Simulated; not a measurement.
# CdCrF6, PBE: a self-consistent calculation at fixed positions

Program: an electronic-structure code (development build), plane waves with its own PAW datasets. The cell matches entry 1525283 of the Crystallography Open Database, at 0.971 times its volume per atom.

## Input

Lengths are in Å, energies in eV and positions fractional. Keys for the starting density, mixing and convergence are left out.

```yaml
crystal:
  lattice:
    - [2.545267, 4.408532, 0.0]
    - [-2.545267, 4.408532, 0.0]
    - [0.0, -2.939021, 4.646519]
  atoms:
    - { symbol: Cd, position: [0.5, 0.5, 0.5] }
    - { symbol: Cr, position: [0.0, 0.0, 0.0] }
    - { symbol: F, position: [0.22, 0.63, 0.775] }
    - { symbol: F, position: [0.925, 0.22, 0.775] }
    - { symbol: F, position: [0.63, 0.925, 0.775] }
    - { symbol: F, position: [0.78, 0.37, 0.225] }
    - { symbol: F, position: [0.075, 0.78, 0.225] }
    - { symbol: F, position: [0.37, 0.075, 0.225] }
kpoints:
  mp_grid: { grid: [4, 4, 4], shift: [0.0, 0.0, 0.0] }
magnetization:
  spin_polarized: false
scf:
  occupations: { method: fermi_dirac, width: 0.1081 }
  lower_state_search: "off"
hamiltonian:
  pseudopotentials: { kind: paw }
  xc: pbe
basis:
  ecutwfc: 420
```

## Result

- Free energy: -16483.8717 eV per cell, -2060.4840 eV per atom (its zero depends on the PAW datasets)
- Energy extrapolated to zero smearing: -16483.6763 eV per cell
- Valence electrons: 76
- k-points at the start of the run: 14
- Spin: not polarised

Electrons near each atom are the smooth valence density's integral over a sphere (radii in Å: Cd 1.40, Cr 1.40, F 0.96). The spheres may overlap, only waves up to 11 Å⁻¹ are summed, and the values aren't ionic charges.

| Atom | Electrons |
|---|---|
| Cd 1 | 18.63 |
| Cr 2 | 15.20 |
| F 3 | 6.71 |
| F 4 | 6.71 |
| F 5 | 6.71 |
| F 6 | 6.71 |
| F 7 | 6.71 |
| F 8 | 6.71 |

Long-wave Fourier components of the smooth valence density, as its integral over the cell times exp(-iG·r), in electrons:

| h k l | d, Å | Re | Im |
|---|---|---|---|
| 0 0 1 | 4.646 | 0.79 | 0.00 |
| 1 0 0 | 4.203 | -0.15 | 0.00 |
| 0 1 0 | 4.203 | -0.15 | 0.00 |
| 1 1 -1 | 4.203 | -0.15 | 0.00 |
| 1 0 -1 | 3.726 | 28.4 | 0.00 |
| 0 1 -1 | 3.726 | 28.4 | 0.00 |
| 1 1 0 | 3.726 | 28.4 | 0.00 |
| 1 0 1 | 2.734 | 19.8 | 0.00 |
| 0 1 1 | 2.734 | 19.8 | 0.00 |
| 1 1 -2 | 2.734 | 19.8 | 0.00 |
| 1 -1 0 | 2.545 | 6.31 | 0.00 |
| 2 1 -1 | 2.545 | 6.31 | 0.00 |
| 1 2 -1 | 2.545 | 6.31 | 0.00 |
| 0 1 -2 | 2.356 | -6.45 | 0.00 |

This state isn't known to be the ground state.
